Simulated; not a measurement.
# Lu2I2O2, PBE: a self-consistent calculation at fixed positions

Program: an electronic-structure code (development build), plane waves with its own PAW datasets. The cell matches entry 2216822 of the Crystallography Open Database, at 0.970 times its volume per atom.

## Input

Lengths are in Å, energies in eV and positions fractional. Keys for the starting density, mixing and convergence are left out.

```yaml
crystal:
  lattice:
    - [3.820045, 0.0, 0.0]
    - [0.0, 3.820045, 0.0]
    - [0.0, 0.0, 9.097421]
  atoms:
    - { symbol: Lu, position: [0.75, 0.75, 0.38386] }
    - { symbol: Lu, position: [0.25, 0.25, 0.61614] }
    - { symbol: I, position: [0.25, 0.25, 0.17918] }
    - { symbol: I, position: [0.75, 0.75, 0.82082] }
    - { symbol: O, position: [0.75, 0.25, 0.5] }
    - { symbol: O, position: [0.25, 0.75, 0.5] }
kpoints:
  mp_grid: { grid: [5, 5, 2], shift: [0.0, 0.0, 0.0] }
magnetization:
  spin_polarized: false
scf:
  occupations: { method: fermi_dirac, width: 0.0663 }
  lower_state_search: "off"
hamiltonian:
  pseudopotentials: { kind: paw }
  xc: pbe
basis:
  ecutwfc: 420
```

## Result

- Free energy: -45636.1543 eV per cell, -7606.0257 eV per atom (its zero depends on the PAW datasets)
- Energy extrapolated to zero smearing: -45636.1543 eV per cell
- Valence electrons: 96
- k-points at the start of the run: 12
- Spin: not polarised

Electrons near each atom are the smooth valence density's integral over a sphere (radii in Å: Lu 1.40, I 1.40, O 0.95). The spheres may overlap, only waves up to 11 Å⁻¹ are summed, and the values aren't ionic charges.

| Atom | Electrons |
|---|---|
| Lu 1 | 23.08 |
| Lu 2 | 23.08 |
| I 3 | 15.16 |
| I 4 | 15.16 |
| O 5 | 5.81 |
| O 6 | 5.81 |

Long-wave Fourier components of the smooth valence density, as its integral over the cell times exp(-iG·r), in electrons:

| h k l | d, Å | Re | Im |
|---|---|---|---|
| 0 0 1 | 9.097 | -33.3 | 0.00 |
| 0 0 2 | 4.549 | -1.28 | 0.00 |
| 0 1 1 | 3.522 | 4.06 | 0.00 |
| 0 1 -1 | 3.522 | -4.06 | 0.00 |
| 1 0 1 | 3.522 | 4.06 | 0.00 |
| 1 0 -1 | 3.522 | -4.06 | 0.00 |
| 0 0 3 | 3.033 | -8.89 | 0.00 |
| 0 1 2 | 2.925 | -49.1 | 0.00 |
| 0 1 -2 | 2.925 | 49.1 | 0.00 |
| 1 0 2 | 2.925 | -49.1 | 0.00 |
| 1 0 -2 | 2.925 | 49.1 | 0.00 |
| 1 1 0 | 2.701 | -42.0 | 0.00 |
| 1 -1 0 | 2.701 | 42.0 | 0.00 |
| 1 1 1 | 2.589 | 7.60 | 0.00 |

This state isn't known to be the ground state.
